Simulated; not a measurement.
# InMg2, PBE: a self-consistent calculation at fixed positions

Program: an electronic-structure code (development build), plane waves with its own PAW datasets. The cell is a known structure type with other elements put in, at an estimated volume. It was generated, and needn't be a real material.

## Input

Lengths are in Å, energies in eV and positions fractional. Keys for the starting density, mixing and convergence are left out.

```yaml
crystal:
  lattice:
    - [0.0, 3.318696, 3.318696]
    - [3.318696, 0.0, 3.318696]
    - [3.318696, 3.318696, 0.0]
  atoms:
    - { symbol: In, position: [0.0, 0.0, 0.0] }
    - { symbol: Mg, position: [0.25, 0.25, 0.25] }
    - { symbol: Mg, position: [0.75, 0.75, 0.75] }
kpoints:
  mp_grid: { grid: [5, 5, 5], shift: [0.0, 0.0, 0.0] }
magnetization:
  spin_polarized: false
scf:
  occupations: { method: cold, width: 0.0773 }
  lower_state_search: "off"
hamiltonian:
  pseudopotentials: { kind: paw }
  xc: pbe
basis:
  ecutwfc: 420
```

## Result

- Free energy: -9445.4089 eV per cell, -3148.4696 eV per atom (its zero depends on the PAW datasets)
- Energy extrapolated to zero smearing: -9445.4085 eV per cell
- Valence electrons: 33
- k-points at the start of the run: 10
- Spin: not polarised

Electrons near each atom are the smooth valence density's integral over a sphere (radii in Å: In 1.40, Mg 1.40). The spheres may overlap, only waves up to 11 Å⁻¹ are summed, and the values aren't ionic charges.

| Atom | Electrons |
|---|---|
| In 1 | 11.65 |
| Mg 2 | 8.91 |
| Mg 3 | 8.91 |

Long-wave Fourier components of the smooth valence density, as the integral over the cell of the density times exp(-iG·r), in electrons:

| h k l | d, Å | Re | Im |
|---|---|---|---|
| 0 0 1 | 3.832 | 9.11 | 0.00 |
| 0 1 0 | 3.832 | 9.11 | 0.00 |
| 1 0 0 | 3.832 | 9.11 | 0.00 |
| 1 1 1 | 3.832 | 9.11 | 0.00 |
| 0 1 1 | 3.319 | -6.50 | 0.00 |
| 1 0 1 | 3.319 | -6.50 | 0.00 |
| 1 1 0 | 3.319 | -6.50 | 0.00 |
| 1 2 1 | 2.347 | 18.4 | 0.00 |
| 2 1 1 | 2.347 | 18.4 | 0.00 |
| 0 1 -1 | 2.347 | 18.4 | 0.00 |
| 1 0 -1 | 2.347 | 18.4 | 0.00 |
| 1 1 2 | 2.347 | 18.4 | 0.00 |
| 1 -1 0 | 2.347 | 18.4 | 0.00 |
| 0 1 2 | 2.001 | 4.64 | 0.00 |

This state isn't known to be the ground state.
